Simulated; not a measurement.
# Cs2Au2As2, HSE06: a self-consistent calculation at fixed positions

Program: an electronic-structure code (development build), plane waves with its own PAW datasets. The cell is a known structure type with other elements put in, then strained and with its atoms displaced. It was generated, and needn't be a real material.

## Input

Lengths are in Å, energies in eV and positions fractional. Keys for the starting density, mixing and convergence are left out.

```yaml
crystal:
  lattice:
    - [6.154233, 0.005542, -0.060471]
    - [0.004753, 5.23728, -0.028134]
    - [-0.069828, -0.037878, 6.894057]
  atoms:
    - { symbol: Cs, position: [0.309029, 0.518833, 0.706081] }
    - { symbol: Cs, position: [0.775942, 0.54536, 0.317314] }
    - { symbol: Au, position: [0.044809, 0.028219, 0.017264] }
    - { symbol: Au, position: [0.508958, 0.966691, 0.021522] }
    - { symbol: As, position: [0.253168, 0.91797, 0.278385] }
    - { symbol: As, position: [0.801197, 0.045921, 0.722777] }
kpoints:
  mp_grid: { grid: [2, 2, 2], shift: [0, 0, 0] }
magnetization:
  spin_polarized: false
scf:
  occupations: { method: cold, width: 0.2874 }
hamiltonian:
  pseudopotentials: { kind: paw }
  xc: hse06
basis:
  ecutwfc: 420
```

## Result

The hybrid ran on the mesh above. Its free energy and density were then corrected to a 3×4×3 mesh, by adding the change that a PBE run showed between the two meshes.

- Free energy: -47370.9609 eV per cell, -7895.1601 eV per atom (its zero depends on the PAW datasets)
- Valence electrons: 86
- k-points at the start of the run: 8
- Spin: not polarised

Electrons near each atom are the smooth valence density's integral over a sphere (radii in Å: Cs 1.40, Au 1.40, As 1.40). The spheres may overlap, only waves up to 11 Å⁻¹ are summed, and the values aren't ionic charges.

| Atom | Electrons |
|---|---|
| Cs 1 | 6.70 |
| Cs 2 | 6.70 |
| Au 3 | 18.00 |
| Au 4 | 17.87 |
| As 5 | 14.22 |
| As 6 | 13.86 |

Long-wave Fourier components of the smooth valence density, as its integral over the cell times exp(-iG·r), in electrons:

| h k l | d, Å | Re | Im |
|---|---|---|---|
| 0 0 1 | 6.893 | 24.6 | -3.79 |
| 1 0 0 | 6.153 | 2.04 | -4.00 |
| 0 1 0 | 5.237 | 43.7 | 5.62 |
| 1 0 -1 | 4.636 | 13.5 | -5.92 |
| 1 0 1 | 4.545 | -15.5 | -2.04 |
| 0 1 -1 | 4.192 | 17.9 | 2.03 |
| 0 1 1 | 4.148 | 37.8 | -3.59 |
| 1 1 0 | 3.991 | 11.2 | -9.36 |
| 1 -1 0 | 3.985 | -3.51 | 3.91 |
| 1 1 -1 | 3.486 | 22.7 | -11.9 |
| 1 -1 -1 | 3.457 | 27.6 | -4.26 |
| 0 0 2 | 3.446 | -0.93 | -5.31 |
| 1 -1 1 | 3.443 | -25.7 | 8.94 |
| 1 1 1 | 3.423 | -28.4 | -2.38 |

This state isn't known to be the ground state.
